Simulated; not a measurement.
# AgTb, LDA with spin-orbit coupling: a self-consistent calculation at fixed positions

Program: an electronic-structure code (development build), plane waves with its own PAW datasets. The cell matches entry 1509553 of the Crystallography Open Database, at 0.972 times its volume per atom.

## Input

Lengths are in Å, energies in eV and positions fractional. Keys for the starting density, mixing and convergence are left out.

```yaml
crystal:
  lattice:
    - [3.5854952, 0.0, 0.0]
    - [0.0, 3.5854952, 0.0]
    - [0.0, 0.0, 3.5854952]
  atoms:
    - { symbol: Ag, position: [0.0, 0.0, 0.0] }
    - { symbol: Tb, position: [0.5, 0.5, 0.5], spin: 6, spin_axis: [-0.56389, 0.80045, 0.20324] }
kpoints:
  mp_grid: { grid: [5, 5, 5], shift: [0.0, 0.0, 0.0] }
magnetization:
  noncollinear: true
  spin_orbit: true
scf:
  occupations: { method: fermi_dirac }
hamiltonian:
  pseudopotentials: { kind: paw_fr }
  xc: lda
basis:
  ecutwfc: 420
```

## Result

- Free energy: -17205.5497 eV per cell, -8602.7748 eV per atom (its zero depends on the PAW datasets)
- Energy extrapolated to zero smearing: -17205.4211 eV per cell
- Valence electrons: 38
- k-points at the start of the run: 63
- Spin: spinor wavefunctions
- Total spin moment of the cell: about (-3.4, 3.4, 3.4) μB

Electrons near each atom are the smooth valence density's integral over a sphere (radii in Å: Ag 1.40, Tb 1.40). The spheres may overlap, only waves up to 11 Å⁻¹ are summed, and the values aren't ionic charges. The spin moments are the program's own, under a smooth weight round each atom that overlaps its neighbours', so an atom can show some of a neighbour's spin and they needn't add up to the total.

| Atom | Electrons | Spin moment (x, y, z), μB |
|---|---|---|
| Ag 1 | 18.18 | -0.01, 0.01, 0.01 |
| Tb 2 | 16.76 | -3.18, 3.19, 3.15 |

Long-wave Fourier components of the smooth valence density, as its integral over the cell times exp(-iG·r), in electrons:

| h k l | d, Å | Re | Im |
|---|---|---|---|
| 0 0 1 | 3.586 | 1.14 | 0.00 |
| 0 1 0 | 3.586 | 1.14 | 0.00 |
| 1 0 0 | 3.586 | 1.14 | 0.00 |
| 0 1 1 | 2.535 | 20.9 | 0.00 |
| 0 1 -1 | 2.535 | 20.9 | 0.00 |
| 1 0 1 | 2.535 | 20.9 | 0.00 |
| 1 0 -1 | 2.535 | 20.9 | 0.00 |
| 1 1 0 | 2.535 | 20.9 | 0.00 |
| 1 -1 0 | 2.535 | 20.9 | 0.00 |
| 1 1 1 | 2.070 | 0.56 | 0.00 |
| 1 1 -1 | 2.070 | 0.56 | 0.00 |
| 1 -1 1 | 2.070 | 0.56 | 0.00 |
| 1 -1 -1 | 2.070 | 0.54 | 0.00 |
| 0 0 2 | 1.793 | 13.5 | 0.00 |

This state isn't known to be the ground state. An open f shell has many self-consistent states, and a run often ends in a higher one.
